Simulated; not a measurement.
# Cu2CaS2, PBE: a self-consistent calculation at fixed positions

Program: an electronic-structure code (development build), plane waves with its own PAW datasets. The cell is strained, with displaced atoms. It was generated, and needn't be a real material.

## Input

Lengths are in Å, energies in eV and positions fractional. Keys for the starting density, mixing and convergence are left out.

```yaml
crystal:
  lattice:
    - [1.974782, 3.40649, 0.024232]
    - [-1.934552, 3.383264, 0.030216]
    - [-0.009907, 0.052043, 6.466635]
  atoms:
    - { symbol: Cu, position: [0.324711, 0.383733, 0.375664], spin: 1, spin_axis: [0.51106, -0.85724, 0.06288] }
    - { symbol: Cu, position: [0.624266, 0.731346, 0.650108], spin: 1, spin_axis: [-0.8883, 0.42632, -0.17082] }
    - { symbol: Ca, position: [0.013952, 0.005935, 0.010286] }
    - { symbol: S, position: [0.367162, 0.321613, 0.719397] }
    - { symbol: S, position: [0.713316, 0.636339, 0.234651] }
kpoints:
  mp_grid: { grid: [5, 5, 3], shift: [0.5, 0.5, 0.0] }
magnetization:
  noncollinear: true
  spin_orbit: false
scf:
  occupations: { method: fermi_dirac, width: 0.0413 }
hamiltonian:
  pseudopotentials: { kind: paw }
  xc: pbe
basis:
  ecutwfc: 420
```

## Result

- Free energy: -16875.5836 eV per cell, -3375.1167 eV per atom (its zero depends on the PAW datasets)
- Energy extrapolated to zero smearing: -16875.5836 eV per cell
- Valence electrons: 60
- k-points at the start of the run: 38
- Spin: spinor wavefunctions, with every site's spin moment under 0.01 μB

Electrons near each atom are the smooth valence density's integral over a sphere (radii in Å: Cu 1.40, Ca 1.40, S 1.32). The spheres may overlap, only waves up to 11 Å⁻¹ are summed, and the values aren't ionic charges.

| Atom | Electrons |
|---|---|
| Cu 1 | 18.70 |
| Cu 2 | 18.82 |
| Ca 3 | 8.58 |
| S 4 | 5.69 |
| S 5 | 5.51 |

Long-wave Fourier components of the smooth valence density, as its integral over the cell times exp(-iG·r), in electrons:

| h k l | d, Å | Re | Im |
|---|---|---|---|
| 0 0 1 | 6.466 | -15.1 | 1.25 |
| 1 0 0 | 3.405 | -14.5 | -2.65 |
| 1 1 0 | 3.394 | -10.3 | 2.30 |
| 0 1 0 | 3.370 | -10.4 | 4.31 |
| 0 0 2 | 3.233 | -4.34 | -1.73 |
| 1 1 1 | 3.026 | 28.2 | -9.12 |
| 1 0 1 | 3.019 | 3.69 | -1.89 |
| 1 0 -1 | 3.006 | 29.6 | 8.68 |
| 0 1 1 | 3.002 | 0.05 | 5.40 |
| 1 1 -1 | 2.986 | -1.15 | -0.24 |
| 0 1 -1 | 2.976 | 28.5 | -7.64 |
| 1 1 2 | 2.360 | -13.6 | 6.61 |
| 1 0 2 | 2.351 | 28.3 | -0.96 |
| 0 1 2 | 2.346 | 26.6 | -12.3 |

This state isn't known to be the ground state.
